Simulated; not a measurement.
# P, PBE: a self-consistent calculation at fixed positions

Program: an electronic-structure code (development build), plane waves with its own PAW datasets. The system is an isolated atom, molecule or cluster in a periodic box.

## Input

Lengths are in Å, energies in eV and positions fractional. Keys for the starting density, mixing and convergence are left out.

```yaml
crystal:
  lattice:
    - [8.979026, 0.0, 0.0]
    - [0.0, 6.904824, 0.0]
    - [0.0, 0.0, 6.674146]
  atoms:
    - { symbol: P, position: [0.276028, 0.703324, 0.605335] }
kpoints:
  mp_grid: { grid: [1, 1, 1], shift: [0.0, 0.0, 0.0] }
magnetization:
  spin_polarized: false
scf:
  occupations: { method: fermi_dirac }
  lower_state_search: "off"
hamiltonian:
  pseudopotentials: { kind: paw }
  xc: pbe
basis:
  ecutwfc: 420
```

## Result

- Free energy: -750.7003 eV per cell, -750.7003 eV per atom (its zero depends on the PAW datasets)
- Energy extrapolated to zero smearing: -750.4924 eV per cell
- Valence electrons: 5
- k-points at the start of the run: 1
- Spin: not polarised

Electrons near each atom are the smooth valence density's integral over a sphere (radii in Å: P 1.39). The spheres may overlap, only waves up to 11 Å⁻¹ are summed, and the values aren't ionic charges.

| Atom | Electrons |
|---|---|
| P 1 | 3.69 |

Long-wave Fourier components of the smooth valence density, as its integral over the cell times exp(-iG·r), in electrons:

| h k l | d, Å | Re | Im |
|---|---|---|---|
| 1 0 0 | 8.979 | -0.71 | -4.33 |
| 0 1 0 | 6.905 | -1.16 | 3.86 |
| 0 0 1 | 6.674 | -3.13 | 2.44 |
| 1 1 0 | 5.474 | 3.52 | 0.46 |
| 1 -1 0 | 5.474 | -3.18 | 1.56 |
| 1 0 1 | 5.356 | 2.57 | 2.37 |
| 1 0 -1 | 5.356 | -1.67 | 3.08 |
| 0 1 1 | 4.799 | -1.16 | -3.00 |
| 0 1 -1 | 4.799 | 2.63 | -1.86 |
| 2 0 0 | 4.489 | -2.84 | 0.96 |
| 1 1 1 | 4.232 | -2.45 | 1.44 |
| 1 1 -1 | 4.232 | -2.00 | -2.02 |
| 1 -1 1 | 4.232 | 1.24 | -2.56 |
| 1 -1 -1 | 4.232 | 2.79 | 0.58 |

This state isn't known to be the ground state.
